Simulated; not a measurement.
# Ni2F4, r2SCAN0: a self-consistent calculation at fixed positions

Program: an electronic-structure code (development build), plane waves with its own PAW datasets. The cell is a known structure type with other elements put in, at an estimated volume. It was generated, and needn't be a real material.

## Input

Lengths are in Å, energies in eV and positions fractional. Keys for the starting density, mixing and convergence are left out.

```yaml
crystal:
  lattice:
    - [4.77977577, 0.0, 0.0]
    - [0.0, 4.77977577, 0.0]
    - [0.0, 0.0, 3.08262376]
  atoms:
    - { symbol: Ni, position: [0.0, 0.0, 0.0], spin: 2.0 }
    - { symbol: Ni, position: [0.5, 0.5, 0.5], spin: -2.0 }
    - { symbol: F, position: [0.3045, 0.3045, 0.0] }
    - { symbol: F, position: [0.1955, 0.8045, 0.5] }
    - { symbol: F, position: [0.6955, 0.6955, 0.0] }
    - { symbol: F, position: [0.8045, 0.1955, 0.5] }
kpoints:
  mp_grid: { grid: [2, 2, 4], shift: [0, 0, 0] }
magnetization:
  spin_polarized: true
scf:
  occupations: { method: fermi_dirac, width: 0.0232 }
hamiltonian:
  pseudopotentials: { kind: paw }
  xc: r2scan0
basis:
  ecutwfc: 500
```

## Result

The hybrid ran on the mesh above. Its free energy and density were then corrected to a 4×4×6 mesh, by adding the change that an r2SCAN run showed between the two meshes.

- Free energy: -14927.1653 eV per cell, -2487.8609 eV per atom (its zero depends on the PAW datasets)
- Valence electrons: 64
- k-points at the start of the run: 9
- Spin: collinear
- Total spin moment of the cell: about 0.0 μB

Electrons near each atom are the smooth valence density's integral over a sphere (radii in Å: Ni 1.38, F 0.96). The spheres may overlap, only waves up to 11 Å⁻¹ are summed, and the values aren't ionic charges. The spin moments are the program's own, from other spheres that don't overlap.

| Atom | Electrons | Spin moment, μB |
|---|---|---|
| Ni 1 | 17.34 | 1.80 |
| Ni 2 | 17.34 | -1.80 |
| F 3 | 6.79 | -0.03 |
| F 4 | 6.79 | 0.03 |
| F 5 | 6.79 | -0.03 |
| F 6 | 6.79 | 0.03 |

Long-wave Fourier components of the smooth valence density, as its integral over the cell times exp(-iG·r), in electrons:

| h k l | d, Å | Re | Im |
|---|---|---|---|
| 1 1 0 | 3.380 | 30.6 | 0.00 |
| 1 -1 0 | 3.380 | 30.6 | 0.00 |
| 0 1 1 | 2.591 | 18.1 | 0.00 |
| 0 1 -1 | 2.591 | 18.1 | 0.00 |
| 1 0 1 | 2.591 | 18.1 | 0.00 |
| 1 0 -1 | 2.591 | 18.1 | 0.00 |
| 0 2 0 | 2.390 | 9.17 | 0.00 |
| 2 0 0 | 2.390 | 9.17 | 0.00 |
| 1 1 1 | 2.278 | -16.2 | 0.00 |
| 1 1 -1 | 2.278 | -16.2 | 0.00 |
| 1 -1 1 | 2.278 | 16.2 | 0.00 |
| 1 -1 -1 | 2.278 | 16.2 | 0.00 |
| 1 2 0 | 2.138 | 10.3 | 0.00 |
| 1 -2 0 | 2.138 | -10.3 | 0.00 |

This state isn't known to be the ground state.
